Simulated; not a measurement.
# Cu2O4Cr2, PBE: a self-consistent calculation at fixed positions

Program: an electronic-structure code (development build), plane waves with its own PAW datasets. The cell is strained, with displaced atoms. It was generated, and needn't be a real material.

## Input

Lengths are in Å, energies in eV and positions fractional. Keys for the starting density, mixing and convergence are left out.

```yaml
crystal:
  lattice:
    - [2.820755, -0.091921, -0.066885]
    - [-1.489983, 2.56217, -0.101186]
    - [-0.256384, -0.595896, 12.040935]
  atoms:
    - { symbol: Cu, position: [0.320483, 0.659784, 0.248657] }
    - { symbol: Cu, position: [0.659603, 0.325745, 0.751368] }
    - { symbol: O, position: [0.299692, 0.612091, 0.083629] }
    - { symbol: O, position: [0.639175, 0.332074, 0.595582] }
    - { symbol: O, position: [0.345151, 0.741291, 0.40809] }
    - { symbol: O, position: [0.707795, 0.441145, 0.904695] }
    - { symbol: Cr, position: [0.966748, 0.974892, 0.016939] }
    - { symbol: Cr, position: [0.011254, 0.073355, 0.509364] }
kpoints:
  mp_grid: { grid: [7, 7, 2], shift: [0.5, 0.5, 0.0] }
magnetization:
  spin_polarized: false
scf:
  occupations: { method: gaussian, width: 0.0189 }
  lower_state_search: "off"
hamiltonian:
  pseudopotentials: { kind: paw }
  xc: pbe
basis:
  ecutwfc: 420
```

## Result

- Free energy: -22272.8606 eV per cell, -2784.1076 eV per atom (its zero depends on the PAW datasets)
- Energy extrapolated to zero smearing: -22272.8595 eV per cell
- Valence electrons: 90
- k-points at the start of the run: 50
- Spin: not polarised

Electrons near each atom are the smooth valence density's integral over a sphere (radii in Å: Cu 1.40, O 0.95, Cr 1.40). The spheres may overlap, only waves up to 11 Å⁻¹ are summed, and the values aren't ionic charges.

| Atom | Electrons |
|---|---|
| Cu 1 | 18.60 |
| Cu 2 | 18.87 |
| O 3 | 5.89 |
| O 4 | 5.81 |
| O 5 | 5.67 |
| O 6 | 5.69 |
| Cr 7 | 14.99 |
| Cr 8 | 14.49 |

Long-wave Fourier components of the smooth valence density, as its integral over the cell times exp(-iG·r), in electrons:

| h k l | d, Å | Re | Im |
|---|---|---|---|
| 0 0 1 | 11.980 | 0.43 | -0.16 |
| 0 0 2 | 5.990 | -1.71 | -3.71 |
| 0 0 3 | 3.994 | -0.37 | -1.67 |
| 0 0 4 | 2.995 | 34.8 | -6.52 |
| 1 -1 0 | 2.527 | -4.25 | 1.77 |
| 0 1 -1 | 2.502 | -32.4 | 6.42 |
| 0 1 0 | 2.502 | -6.42 | -1.32 |
| 1 -1 1 | 2.477 | 32.0 | -0.36 |
| 1 -1 -1 | 2.468 | -27.0 | -3.10 |
| 0 1 -2 | 2.400 | 26.9 | 1.08 |
| 0 1 1 | 2.399 | 25.4 | 4.46 |
| 0 0 5 | 2.396 | 0.75 | -3.47 |
| 1 0 0 | 2.385 | -3.43 | 0.11 |
| 1 0 -1 | 2.381 | 30.8 | 4.21 |

This state isn't known to be the ground state.
